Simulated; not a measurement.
# Tl4S4, PBEsol: a self-consistent calculation at fixed positions

Program: an electronic-structure code (development build), plane waves with its own PAW datasets. The cell is a known structure type with other elements put in, at an estimated volume, with no exact symmetry. It was generated, and needn't be a real material.

## Input

Lengths are in Å, energies in eV and positions fractional. Keys for the starting density, mixing and convergence are left out.

```yaml
crystal:
  lattice:
    - [-4.15004031, 4.11983397, 3.327676]
    - [4.08811382, -4.08096915, 3.21227081]
    - [3.90202181, 3.83295065, -3.28317632]
  atoms:
    - { symbol: Tl, position: [0.761723, 0.257491, 0.496744] }
    - { symbol: Tl, position: [0.249008, 0.752782, 0.501047] }
    - { symbol: Tl, position: [0.259358, 0.242769, 0.031106] }
    - { symbol: Tl, position: [0.7648, 0.768148, 0.012525] }
    - { symbol: S, position: [0.671612, 0.167933, 0.872459] }
    - { symbol: S, position: [0.162309, 0.287805, 0.500802] }
    - { symbol: S, position: [0.30738, 0.791448, 0.137342] }
    - { symbol: S, position: [0.811814, 0.662635, 0.506947] }
kpoints:
  mp_grid: { grid: [4, 4, 4], shift: [0.0, 0.5, 0.0] }
magnetization:
  spin_polarized: false
scf:
  occupations: { method: gaussian, width: 0.1388 }
  lower_state_search: "off"
hamiltonian:
  pseudopotentials: { kind: paw }
  xc: pbesol
basis:
  ecutwfc: 420
```

## Result

- Free energy: -48723.5317 eV per cell, -6090.4415 eV per atom (its zero depends on the PAW datasets)
- Energy extrapolated to zero smearing: -48723.5317 eV per cell
- Valence electrons: 76
- k-points at the start of the run: 32
- Spin: not polarised

Electrons near each atom are the smooth valence density's integral over a sphere (radii in Å: Tl 1.40, S 1.32). The spheres may overlap, only waves up to 11 Å⁻¹ are summed, and the values aren't ionic charges.

| Atom | Electrons |
|---|---|
| Tl 1 | 11.29 |
| Tl 2 | 11.30 |
| Tl 3 | 11.16 |
| Tl 4 | 11.16 |
| S 5 | 5.14 |
| S 6 | 5.13 |
| S 7 | 5.16 |
| S 8 | 5.17 |

Long-wave Fourier components of the smooth valence density, as its integral over the cell times exp(-iG·r), in electrons:

| h k l | d, Å | Re | Im |
|---|---|---|---|
| 1 -1 0 | 5.811 | -3.36 | -0.71 |
| 0 0 1 | 5.461 | -3.20 | -2.92 |
| 1 0 -1 | 5.102 | 0.08 | 0.09 |
| 1 0 0 | 5.074 | 1.49 | 0.04 |
| 0 1 -1 | 5.021 | 3.04 | 0.30 |
| 0 1 0 | 5.013 | 1.28 | -0.17 |
| 1 -1 -1 | 3.989 | 24.8 | 1.91 |
| 1 -1 1 | 3.970 | 25.1 | -2.11 |
| 1 1 -1 | 3.269 | -18.0 | 3.58 |
| 2 -1 -1 | 3.221 | -6.47 | -0.27 |
| 2 -1 0 | 3.209 | 6.71 | 0.16 |
| 1 -2 0 | 3.163 | -5.33 | 1.61 |
| 1 -2 1 | 3.160 | 10.7 | -2.38 |
| 1 0 -2 | 3.085 | 10.3 | 1.29 |

This state isn't known to be the ground state.
